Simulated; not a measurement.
# Zn2Te2N4H8, PBE: a self-consistent calculation at fixed positions

Program: an electronic-structure code (development build), plane waves with its own PAW datasets. The cell comes from a database entry, at a slightly scaled volume.

## Input

Lengths are in Å, energies in eV and positions fractional. Keys for the starting density, mixing and convergence are left out.

```yaml
crystal:
  lattice:
    - [4.183724, 0.0, 0.0]
    - [0.0, 6.842769, 0.0]
    - [-1.123062, 0.0, 7.148874]
  atoms:
    - { symbol: Zn, position: [0.7668, 0.9555, 0.5505] }
    - { symbol: Zn, position: [0.2332, 0.4555, 0.4495] }
    - { symbol: Te, position: [0.78305, 0.3284, 0.62736] }
    - { symbol: Te, position: [0.21695, 0.8284, 0.37264] }
    - { symbol: "N", position: [0.831, 0.836, 0.8168] }
    - { symbol: "N", position: [0.169, 0.336, 0.1832] }
    - { symbol: H, position: [0.812, 0.689093, 0.805491] }
    - { symbol: H, position: [0.188, 0.189093, 0.194509] }
    - { symbol: H, position: [0.057964, 0.866337, 0.880531] }
    - { symbol: H, position: [0.942036, 0.366337, 0.119469] }
    - { symbol: "N", position: [0.606, 0.904, 0.9323] }
    - { symbol: "N", position: [0.394, 0.404, 0.0677] }
    - { symbol: H, position: [0.602, 0.0404, 0.9186] }
    - { symbol: H, position: [0.398, 0.5404, 0.0814] }
    - { symbol: H, position: [0.7532, 0.8815, 0.0581] }
    - { symbol: H, position: [0.2468, 0.3815, 0.9419] }
kpoints:
  mp_grid: { grid: [4, 3, 3], shift: [0.5, 0.5, 0.5] }
magnetization:
  spin_polarized: false
scf:
  occupations: { method: fermi_dirac }
  lower_state_search: "off"
hamiltonian:
  pseudopotentials: { kind: paw }
  xc: pbe
basis:
  ecutwfc: 420
```

## Result

- Free energy: -22263.2781 eV per cell, -1391.4549 eV per atom (its zero depends on the PAW datasets)
- Energy extrapolated to zero smearing: -22263.2781 eV per cell
- Valence electrons: 84
- k-points at the start of the run: 12
- Spin: not polarised

Electrons near each atom are the smooth valence density's integral over a sphere (radii in Å: Zn 1.40, Te 1.40, N 1.02, H 0.66). The spheres may overlap, only waves up to 11 Å⁻¹ are summed, and the values aren't ionic charges.

| Atom | Electrons |
|---|---|
| Zn 1 | 11.40 |
| Zn 2 | 11.40 |
| Te 3 | 14.26 |
| Te 4 | 14.26 |
| N 5 | 5.57 |
| N 6 | 5.57 |
| H 7 | 0.98 |
| H 8 | 0.98 |
| H 9 | 0.98 |
| H 10 | 0.98 |
| N 11 | 5.58 |
| N 12 | 5.58 |
| H 13 | 1.14 |
| H 14 | 1.14 |
| H 15 | 0.96 |
| H 16 | 0.96 |

Long-wave Fourier components of the smooth valence density, as its integral over the cell times exp(-iG·r), in electrons:

| h k l | d, Å | Re | Im |
|---|---|---|---|
| 0 0 1 | 7.149 | -23.9 | 0.00 |
| 0 1 1 | 4.943 | 4.20 | 4.88 |
| 0 1 -1 | 4.943 | -4.20 | -4.88 |
| 1 0 0 | 4.133 | 5.13 | 0.00 |
| 1 0 -1 | 3.846 | 21.5 | 0.00 |
| 0 0 2 | 3.574 | 14.9 | 0.00 |
| 1 1 0 | 3.538 | 3.96 | 15.6 |
| 1 -1 0 | 3.538 | -3.96 | 15.6 |
| 0 2 0 | 3.421 | 2.92 | 41.7 |
| 1 0 1 | 3.359 | -36.9 | 0.00 |
| 1 1 -1 | 3.353 | -12.9 | -2.47 |
| 1 -1 -1 | 3.353 | 12.9 | -2.47 |
| 0 1 2 | 3.168 | -22.8 | 7.37 |
| 0 1 -2 | 3.168 | 22.8 | -7.37 |

This state isn't known to be the ground state.
